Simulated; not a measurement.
# F2Ba2O2Pd, r2SCAN: a self-consistent calculation at fixed positions

Program: an electronic-structure code (development build), plane waves with its own PAW datasets. The cell matches entry 7117865 of the Crystallography Open Database, at 0.984 times its volume per atom.

## Input

Lengths are in Å, energies in eV and positions fractional. Keys for the starting density, mixing and convergence are left out.

```yaml
crystal:
  lattice:
    - [0.0, 4.117425, 0.0]
    - [4.117425, 0.0, 0.0]
    - [2.058713, 2.058713, -6.984993]
  atoms:
    - { symbol: F, position: [0.75, 0.25, 0.5] }
    - { symbol: F, position: [0.25, 0.75, 0.5] }
    - { symbol: Ba, position: [0.3652, 0.3652, 0.2696] }
    - { symbol: Ba, position: [0.6348, 0.6348, 0.7304] }
    - { symbol: O, position: [0.5, 0.0, 0.0] }
    - { symbol: O, position: [0.0, 0.5, 0.0] }
    - { symbol: Pd, position: [0.0, 0.0, 0.0] }
kpoints:
  mp_grid: { grid: [5, 5, 3], shift: [0.0, 0.0, 0.0] }
magnetization:
  spin_polarized: false
scf:
  occupations: { method: fermi_dirac, width: 0.0338 }
  lower_state_search: "off"
hamiltonian:
  pseudopotentials: { kind: paw }
  xc: r2scan
basis:
  ecutwfc: 500
```

## Result

- Free energy: -21679.7169 eV per cell, -3097.1024 eV per atom (its zero depends on the PAW datasets)
- Energy extrapolated to zero smearing: -21679.7135 eV per cell
- Valence electrons: 64
- k-points at the start of the run: 24
- Spin: not polarised

Electrons near each atom are the smooth valence density's integral over a sphere (radii in Å: F 0.96, Ba 1.40, O 0.95, Pd 1.40). The spheres may overlap, only waves up to 11 Å⁻¹ are summed, and the values aren't ionic charges.

| Atom | Electrons |
|---|---|
| F 1 | 6.75 |
| F 2 | 6.75 |
| Ba 3 | 7.41 |
| Ba 4 | 7.41 |
| O 5 | 5.67 |
| O 6 | 5.67 |
| Pd 7 | 17.43 |

Long-wave Fourier components of the smooth valence density, as its integral over the cell times exp(-iG·r), in electrons:

| h k l | d, Å | Re | Im |
|---|---|---|---|
| 0 0 1 | 6.985 | 12.5 | 0.00 |
| 0 1 0 | 3.950 | 6.80 | 0.00 |
| 0 1 1 | 3.950 | 6.80 | 0.00 |
| 1 0 0 | 3.950 | 6.80 | 0.00 |
| 1 0 1 | 3.950 | 6.80 | 0.00 |
| 0 0 2 | 3.493 | 26.0 | 0.00 |
| 0 1 2 | 3.085 | 17.8 | 0.00 |
| 0 1 -1 | 3.085 | 17.8 | 0.00 |
| 1 0 2 | 3.085 | 17.8 | 0.00 |
| 1 0 -1 | 3.085 | 17.8 | 0.00 |
| 1 -1 0 | 2.912 | -1.98 | 0.00 |
| 1 1 1 | 2.912 | -1.98 | 0.00 |
| 1 1 0 | 2.687 | 12.0 | 0.00 |
| 1 1 2 | 2.687 | 12.0 | 0.00 |

This state isn't known to be the ground state.
